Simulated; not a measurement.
# Ba2Si2Zn2, PBEsol: a self-consistent calculation at fixed positions

Program: an electronic-structure code (development build), plane waves with its own PAW datasets. The cell is strained, with displaced atoms. It was generated, and needn't be a real material.

## Input

Lengths are in Å, energies in eV and positions fractional. Keys for the starting density, mixing and convergence are left out.

```yaml
crystal:
  lattice:
    - [2.242065, 3.832062, 0.013672]
    - [-2.136518, 3.771124, 0.038576]
    - [-0.054967, 0.066582, 9.669357]
  atoms:
    - { symbol: Ba, position: [0.007571, 0.004844, 0.002926] }
    - { symbol: Ba, position: [0.018713, 0.004853, 0.493967] }
    - { symbol: Si, position: [0.31752, 0.330117, 0.259726] }
    - { symbol: Si, position: [0.669858, 0.672481, 0.745947] }
    - { symbol: Zn, position: [0.343225, 0.304897, 0.745902] }
    - { symbol: Zn, position: [0.619328, 0.754949, 0.237398] }
kpoints:
  mp_grid: { grid: [5, 5, 2], shift: [0.0, 0.5, 0.0] }
magnetization:
  spin_polarized: false
scf:
  occupations: { method: fermi_dirac }
  lower_state_search: "off"
hamiltonian:
  pseudopotentials: { kind: paw }
  xc: pbesol
basis:
  ecutwfc: 420
```

## Result

- Free energy: -19531.9453 eV per cell, -3255.3242 eV per atom (its zero depends on the PAW datasets)
- Energy extrapolated to zero smearing: -19531.9163 eV per cell
- Valence electrons: 52
- k-points at the start of the run: 26
- Spin: not polarised

Electrons near each atom are the smooth valence density's integral over a sphere (radii in Å: Ba 1.40, Si 1.40, Zn 1.40). The spheres may overlap, only waves up to 11 Å⁻¹ are summed, and the values aren't ionic charges.

| Atom | Electrons |
|---|---|
| Ba 1 | 7.37 |
| Ba 2 | 7.38 |
| Si 3 | 3.31 |
| Si 4 | 3.20 |
| Zn 5 | 11.32 |
| Zn 6 | 11.41 |

Long-wave Fourier components of the smooth valence density, as the integral over the cell of the density times exp(-iG·r), in electrons:

| h k l | d, Å | Re | Im |
|---|---|---|---|
| 0 0 1 | 9.668 | 0.30 | -0.45 |
| 0 0 2 | 4.834 | -13.0 | -1.73 |
| 1 0 0 | 3.840 | -4.04 | -2.34 |
| 1 1 0 | 3.800 | -4.75 | -0.31 |
| 0 1 0 | 3.748 | 5.10 | 0.25 |
| 1 0 -1 | 3.572 | -11.2 | -0.18 |
| 1 0 1 | 3.565 | 10.5 | 2.34 |
| 1 1 1 | 3.554 | -11.4 | 0.34 |
| 1 1 -1 | 3.520 | 10.9 | -1.25 |
| 0 1 1 | 3.515 | 14.9 | -2.60 |
| 0 1 -1 | 3.475 | -14.6 | 4.59 |
| 0 0 3 | 3.223 | -1.06 | -0.88 |
| 1 0 -2 | 3.011 | 17.8 | -0.47 |
| 1 1 2 | 3.008 | 18.2 | -0.30 |

This state isn't known to be the ground state.
